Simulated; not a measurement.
# SnAgLi2, r2SCAN: a self-consistent calculation at fixed positions

Program: an electronic-structure code (development build), plane waves with its own PAW datasets. The cell is a crystal's, with a point defect. It was generated, and needn't be a real material.

## Input

Lengths are in Å, energies in eV and positions fractional. Keys for the starting density, mixing and convergence are left out.

```yaml
crystal:
  lattice:
    - [-0.091728, 3.188766, 3.194146]
    - [3.189459, -0.064336, 3.166753]
    - [3.209548, 3.181463, -0.084424]
  atoms:
    - { symbol: Sn, position: [0.510584, 0.478293, 0.503282] }
    - { symbol: Ag, position: [0.77828, 0.75249, 0.726762] }
    - { symbol: Li, position: [0.208839, 0.244892, 0.333708] }
    - { symbol: Li, position: [0.023689, 0.929218, 0.03435] }
kpoints:
  mp_grid: { grid: [5, 5, 5], shift: [0.0, 0.5, 0.5] }
magnetization:
  spin_polarized: false
scf:
  occupations: { method: fermi_dirac }
  lower_state_search: "off"
hamiltonian:
  pseudopotentials: { kind: paw }
  xc: r2scan
basis:
  ecutwfc: 500
```

## Result

- Free energy: -14054.0741 eV per cell, -3513.5185 eV per atom (its zero depends on the PAW datasets)
- Energy extrapolated to zero smearing: -14054.0532 eV per cell
- Valence electrons: 39
- k-points at the start of the run: 63
- Spin: not polarised

Electrons near each atom are the smooth valence density's integral over a sphere (radii in Å: Sn 1.40, Ag 1.40, Li 1.40). The spheres may overlap, only waves up to 11 Å⁻¹ are summed, and the values aren't ionic charges.

| Atom | Electrons |
|---|---|
| Sn 1 | 12.38 |
| Ag 2 | 18.21 |
| Li 3 | 2.85 |
| Li 4 | 2.73 |

Long-wave Fourier components of the smooth valence density, as the integral over the cell of the density times exp(-iG·r), in electrons:

| h k l | d, Å | Re | Im |
|---|---|---|---|
| 1 0 0 | 3.775 | -4.51 | 12.6 |
| 0 0 1 | 3.764 | -10.9 | 12.3 |
| 0 1 0 | 3.734 | -7.39 | 12.0 |
| 1 1 1 | 3.635 | -7.61 | -12.5 |
| 0 1 1 | 3.243 | -4.36 | 0.66 |
| 1 1 0 | 3.221 | -4.39 | 3.18 |
| 1 0 1 | 3.216 | -4.69 | -0.51 |
| 1 0 -1 | 2.326 | 18.4 | -2.23 |
| 1 -1 0 | 2.310 | 18.7 | -3.39 |
| 0 1 -1 | 2.297 | 18.5 | 1.19 |
| 1 1 2 | 2.258 | 18.4 | -0.17 |
| 2 1 1 | 2.255 | 18.5 | -2.33 |
| 1 2 1 | 2.247 | 18.4 | 0.98 |
| 1 -1 -1 | 1.981 | -7.15 | -6.34 |

This state isn't known to be the ground state.
